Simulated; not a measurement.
# Pd6Y2, a composed functional: a self-consistent calculation at fixed positions

Program: an electronic-structure code (development build), plane waves with its own PAW datasets. The cell is strained, with displaced atoms. It was generated, and needn't be a real material.

## Input

Lengths are in Å, energies in eV and positions fractional. Keys for the starting density, mixing and convergence are left out.

```yaml
crystal:
  lattice:
    - [8.218069, 0.120186, -0.100021]
    - [0.060093, 4.076666, 0.004511]
    - [-0.05001, 0.004511, 4.100765]
  atoms:
    - { symbol: Pd, position: [0.99602, 0.509524, 0.520807] }
    - { symbol: Pd, position: [0.486797, 0.503942, 0.510892] }
    - { symbol: Pd, position: [0.243515, 0.967852, 0.476116] }
    - { symbol: Pd, position: [0.754089, 0.979445, 0.501101] }
    - { symbol: Pd, position: [0.257325, 0.476647, 0.969802] }
    - { symbol: Pd, position: [0.745957, 0.48702, 0.002708] }
    - { symbol: "Y", position: [0.989827, 0.025611, 0.978836] }
    - { symbol: "Y", position: [0.500329, 0.995515, 0.009941] }
kpoints:
  mp_grid: { grid: [3, 5, 5], shift: [0.0, 0.0, 0.0] }
magnetization:
  spin_polarized: false
scf:
  occupations: { method: fermi_dirac }
  lower_state_search: "off"
hamiltonian:
  pseudopotentials: { kind: paw }
  xc: { exchange: { b88: 0.71, slater: 0.29 }, correlation: pbe }
basis:
  ecutwfc: 420
```

## Result

- Free energy: -49237.5480 eV per cell, -6154.6935 eV per atom (its zero depends on the PAW datasets)
- Energy extrapolated to zero smearing: -49237.4679 eV per cell
- Valence electrons: 130
- k-points at the start of the run: 38
- Spin: not polarised

Electrons near each atom are the smooth valence density's integral over a sphere (radii in Å: Pd 1.40, Y 1.40). The spheres may overlap, only waves up to 11 Å⁻¹ are summed, and the values aren't ionic charges.

| Atom | Electrons |
|---|---|
| Pd 1 | 17.36 |
| Pd 2 | 17.35 |
| Pd 3 | 17.33 |
| Pd 4 | 17.36 |
| Pd 5 | 17.35 |
| Pd 6 | 17.35 |
| Y 7 | 9.10 |
| Y 8 | 9.07 |

Long-wave Fourier components of the smooth valence density, as its integral over the cell times exp(-iG·r), in electrons:

| h k l | d, Å | Re | Im |
|---|---|---|---|
| 1 0 0 | 8.214 | -0.05 | -0.32 |
| 2 0 0 | 4.107 | -14.3 | 4.09 |
| 0 0 1 | 4.100 | -14.2 | 3.73 |
| 0 1 0 | 4.075 | -14.4 | 1.66 |
| 1 0 -1 | 3.705 | -2.48 | -0.64 |
| 1 1 0 | 3.694 | 1.89 | 0.76 |
| 1 0 1 | 3.633 | -1.22 | 3.17 |
| 1 -1 0 | 3.609 | 1.53 | 1.70 |
| 2 0 -1 | 2.938 | -11.7 | -3.34 |
| 2 1 0 | 2.936 | -12.1 | -3.47 |
| 0 1 1 | 2.894 | -11.4 | -13.3 |
| 0 1 -1 | 2.886 | -12.6 | -2.46 |
| 2 0 1 | 2.867 | -12.8 | 1.26 |
| 2 -1 0 | 2.851 | -12.5 | -1.74 |

This state isn't known to be the ground state.
